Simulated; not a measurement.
# FeAlF5, r2SCAN +U: a self-consistent calculation at fixed positions

Program: an electronic-structure code (development build), plane waves with its own PAW datasets. The cell is strained, with displaced atoms. It was generated, and needn't be a real material.

## Input

Lengths are in Å, energies in eV and positions fractional. Keys for the starting density, mixing and convergence are left out.

```yaml
crystal:
  lattice:
    - [-0.006601, 0.003696, 3.586189]
    - [3.728936, -3.112017, 1.78298]
    - [3.750446, 3.129873, -1.796765]
  atoms:
    - { symbol: Fe, position: [0.991344, 0.999299, 0.001822] }
    - { symbol: Al, position: [0.003958, 0.494067, 0.498826] }
    - { symbol: F, position: [0.984315, 0.747022, 0.743129] }
    - { symbol: F, position: [0.997617, 0.258456, 0.250422] }
    - { symbol: F, position: [0.503943, 0.498398, 0.499352] }
    - { symbol: F, position: [0.712753, 0.791696, 0.212452] }
    - { symbol: F, position: [0.291998, 0.209108, 0.787582] }
kpoints:
  mp_grid: { grid: [6, 4, 4], shift: [0.5, 0.5, 0.5] }
magnetization:
  spin_polarized: true
scf:
  occupations: { method: fermi_dirac }
hamiltonian:
  pseudopotentials: { kind: paw }
  xc: r2scan
  hubbard:
    projectors: all-electron-ortho-atomic
    sites: [{ species: Fe, l: d, u_eff: 1.57 }]
basis:
  ecutwfc: 500
```

## Result

- Free energy: -9082.7938 eV per cell, -1297.5420 eV per atom (its zero depends on the PAW datasets)
- Energy extrapolated to zero smearing: -9082.7938 eV per cell
- Valence electrons: 54
- k-points at the start of the run: 48
- Spin: collinear
- Total spin moment of the cell: about 4.0 μB

Electrons near each atom are the smooth valence density's integral over a sphere (radii in Å: Fe 1.40, Al 1.40, F 0.96). The spheres may overlap, only waves up to 11 Å⁻¹ are summed, and the values aren't ionic charges. The spin moments are the program's own, from other spheres that don't overlap.

| Atom | Electrons | Spin moment, μB |
|---|---|---|
| Fe 1 | 15.33 | 3.37 |
| Al 2 | 4.53 | 0.00 |
| F 3 | 6.81 | 0.05 |
| F 4 | 6.82 | 0.04 |
| F 5 | 6.86 | 0.00 |
| F 6 | 6.80 | 0.04 |
| F 7 | 6.80 | 0.04 |

Eigenvalues of the Hubbard occupation matrices (spin up; spin down):

- Fe 1 3d: 0.98 1.00 1.00 1.00 1.00; 0.04 0.04 0.04 0.10 0.99

Long-wave Fourier components of the smooth valence density, as its integral over the cell times exp(-iG·r), in electrons:

| h k l | d, Å | Re | Im |
|---|---|---|---|
| 0 0 1 | 4.805 | 8.48 | -0.19 |
| 0 1 0 | 4.783 | 8.61 | -0.04 |
| 0 1 1 | 3.740 | 19.2 | -0.03 |
| 1 0 -1 | 3.238 | 5.67 | 0.80 |
| 1 1 0 | 3.229 | 4.57 | 0.76 |
| 0 1 -1 | 3.123 | 18.8 | -0.17 |
| 1 0 0 | 3.113 | 14.7 | 1.43 |
| 1 1 -1 | 3.107 | 14.7 | 1.18 |
| 0 0 2 | 2.403 | -3.35 | -0.57 |
| 1 0 -2 | 2.397 | -6.48 | 0.80 |
| 1 -1 -1 | 2.393 | -6.90 | 0.31 |
| 1 1 1 | 2.391 | -6.40 | 0.00 |
| 0 2 0 | 2.391 | -3.11 | 0.57 |
| 1 2 0 | 2.383 | -6.80 | 0.50 |

This state isn't known to be the ground state.
